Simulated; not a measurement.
# Ba2O6C2, r2SCAN: a self-consistent calculation at fixed positions

Program: an electronic-structure code (development build), plane waves with its own PAW datasets. The cell is a known structure type with other elements put in, at an estimated volume. It was generated, and needn't be a real material.

## Input

Lengths are in Å, energies in eV and positions fractional. Keys for the starting density, mixing and convergence are left out.

```yaml
crystal:
  lattice:
    - [5.64233, 0.0, 0.0]
    - [2.811778, 4.891807, 0.0]
    - [2.811778, 1.626983, 4.613318]
  atoms:
    - { symbol: Ba, position: [0.25, 0.25, 0.25] }
    - { symbol: Ba, position: [0.75, 0.75, 0.75] }
    - { symbol: O, position: [0.79914, 0.70086, 0.25] }
    - { symbol: O, position: [0.25, 0.79914, 0.70086] }
    - { symbol: O, position: [0.70086, 0.25, 0.79914] }
    - { symbol: O, position: [0.20086, 0.29914, 0.75] }
    - { symbol: O, position: [0.75, 0.20086, 0.29914] }
    - { symbol: O, position: [0.29914, 0.75, 0.20086] }
    - { symbol: C, position: [0.0, 0.0, 0.0] }
    - { symbol: C, position: [0.5, 0.5, 0.5] }
kpoints:
  mp_grid: { grid: [4, 4, 4], shift: [0.5, 0.5, 0.5] }
magnetization:
  spin_polarized: false
scf:
  occupations: { method: fermi_dirac, width: 0.0904 }
  lower_state_search: "off"
hamiltonian:
  pseudopotentials: { kind: paw }
  xc: r2scan
basis:
  ecutwfc: 500
```

## Result

- Free energy: -15829.2321 eV per cell, -1582.9232 eV per atom (its zero depends on the PAW datasets)
- Energy extrapolated to zero smearing: -15829.1370 eV per cell
- Valence electrons: 64
- k-points at the start of the run: 10
- Spin: not polarised

Electrons near each atom are the smooth valence density's integral over a sphere (radii in Å: Ba 1.40, O 0.95, C 1.06). The spheres may overlap, only waves up to 11 Å⁻¹ are summed, and the values aren't ionic charges.

| Atom | Electrons |
|---|---|
| Ba 1 | 7.44 |
| Ba 2 | 7.44 |
| O 3 | 5.45 |
| O 4 | 5.45 |
| O 5 | 5.45 |
| O 6 | 5.45 |
| O 7 | 5.45 |
| O 8 | 5.45 |
| C 9 | 2.92 |
| C 10 | 2.92 |

Long-wave Fourier components of the smooth valence density, as the integral over the cell of the density times exp(-iG·r), in electrons:

| h k l | d, Å | Re | Im |
|---|---|---|---|
| 0 1 1 | 3.993 | 3.80 | 0.00 |
| 1 1 0 | 3.993 | 3.80 | 0.00 |
| 1 0 1 | 3.993 | 3.80 | 0.00 |
| 1 0 -1 | 2.826 | 0.42 | 0.00 |
| 0 1 -1 | 2.826 | 0.42 | 0.00 |
| 1 -1 0 | 2.826 | 0.42 | 0.00 |
| 2 1 1 | 2.821 | 1.92 | 0.00 |
| 1 1 2 | 2.821 | 1.92 | 0.00 |
| 1 2 1 | 2.821 | 1.92 | 0.00 |
| 2 0 1 | 2.408 | 8.77 | 0.00 |
| 2 1 0 | 2.408 | -8.77 | 0.00 |
| 0 1 2 | 2.408 | 8.77 | 0.00 |
| 1 0 2 | 2.408 | -8.77 | 0.00 |
| 1 2 0 | 2.408 | 8.77 | 0.00 |

This state isn't known to be the ground state.
